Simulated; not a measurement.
# Al2HgSe4, LDA with spin-orbit coupling: a self-consistent calculation at fixed positions

Program: an electronic-structure code (development build), plane waves with its own PAW datasets. The cell is strained, with displaced atoms. It was generated, and needn't be a real material.

## Input

Lengths are in Å, energies in eV and positions fractional. Keys for the starting density, mixing and convergence are left out.

```yaml
crystal:
  lattice:
    - [-0.040218, 5.589665, -0.043976]
    - [5.718642, -0.040218, 0.166729]
    - [2.682356, 2.816096, -5.577856]
  atoms:
    - { symbol: Al, position: [0.754617, 0.266605, 0.4972] }
    - { symbol: Hg, position: [0.036468, 0.955793, 0.026095] }
    - { symbol: Se, position: [0.374108, 0.371106, 0.729083] }
    - { symbol: Se, position: [0.600775, 0.15683, 0.249828] }
    - { symbol: Se, position: [0.904809, 0.847065, 0.744009] }
    - { symbol: Se, position: [0.147335, 0.600795, 0.283469] }
    - { symbol: Al, position: [0.511415, 0.486988, 0.992039] }
kpoints:
  mp_grid: { grid: [4, 4, 3], shift: [0.0, 0.0, 0.5] }
magnetization:
  noncollinear: true
  spin_orbit: true
scf:
  occupations: { method: fermi_dirac, width: 0.0541 }
hamiltonian:
  pseudopotentials: { kind: paw_fr }
  xc: lda
basis:
  ecutwfc: 420
```

## Result

- Free energy: -36124.8430 eV per cell, -5160.6919 eV per atom (its zero depends on the PAW datasets)
- Energy extrapolated to zero smearing: -36124.8430 eV per cell
- Valence electrons: 90
- k-points at the start of the run: 26
- Spin: spinor wavefunctions, with every site's spin moment under 0.01 μB

Electrons near each atom are the smooth valence density's integral over a sphere (radii in Å: Al 1.40, Hg 1.40, Se 1.40). The spheres may overlap, only waves up to 11 Å⁻¹ are summed, and the values aren't ionic charges.

| Atom | Electrons |
|---|---|
| Al 1 | 2.16 |
| Hg 2 | 18.73 |
| Se 3 | 15.15 |
| Se 4 | 15.13 |
| Se 5 | 15.00 |
| Se 6 | 15.16 |
| Al 7 | 2.23 |

Long-wave Fourier components of the smooth valence density, as its integral over the cell times exp(-iG·r), in electrons:

| h k l | d, Å | Re | Im |
|---|---|---|---|
| 0 0 1 | 5.632 | 11.6 | -2.59 |
| 0 1 0 | 5.215 | 9.25 | 0.88 |
| 1 0 1 | 5.036 | 12.2 | 0.29 |
| 0 1 1 | 4.981 | 13.4 | 4.05 |
| 1 0 0 | 4.978 | 13.5 | -6.96 |
| 1 -1 0 | 4.022 | 13.6 | -13.1 |
| 1 1 1 | 3.968 | 14.7 | -6.99 |
| 1 -1 1 | 3.354 | 16.0 | 35.4 |
| 1 1 0 | 3.289 | 14.8 | 46.7 |
| 0 1 -1 | 3.222 | 18.2 | 3.99 |
| 1 1 2 | 3.200 | 12.8 | -47.6 |
| 1 -1 -1 | 3.198 | 10.3 | -48.1 |
| 1 0 2 | 3.138 | 13.8 | 0.66 |
| 1 0 -1 | 3.096 | 12.1 | -2.31 |

This state isn't known to be the ground state.
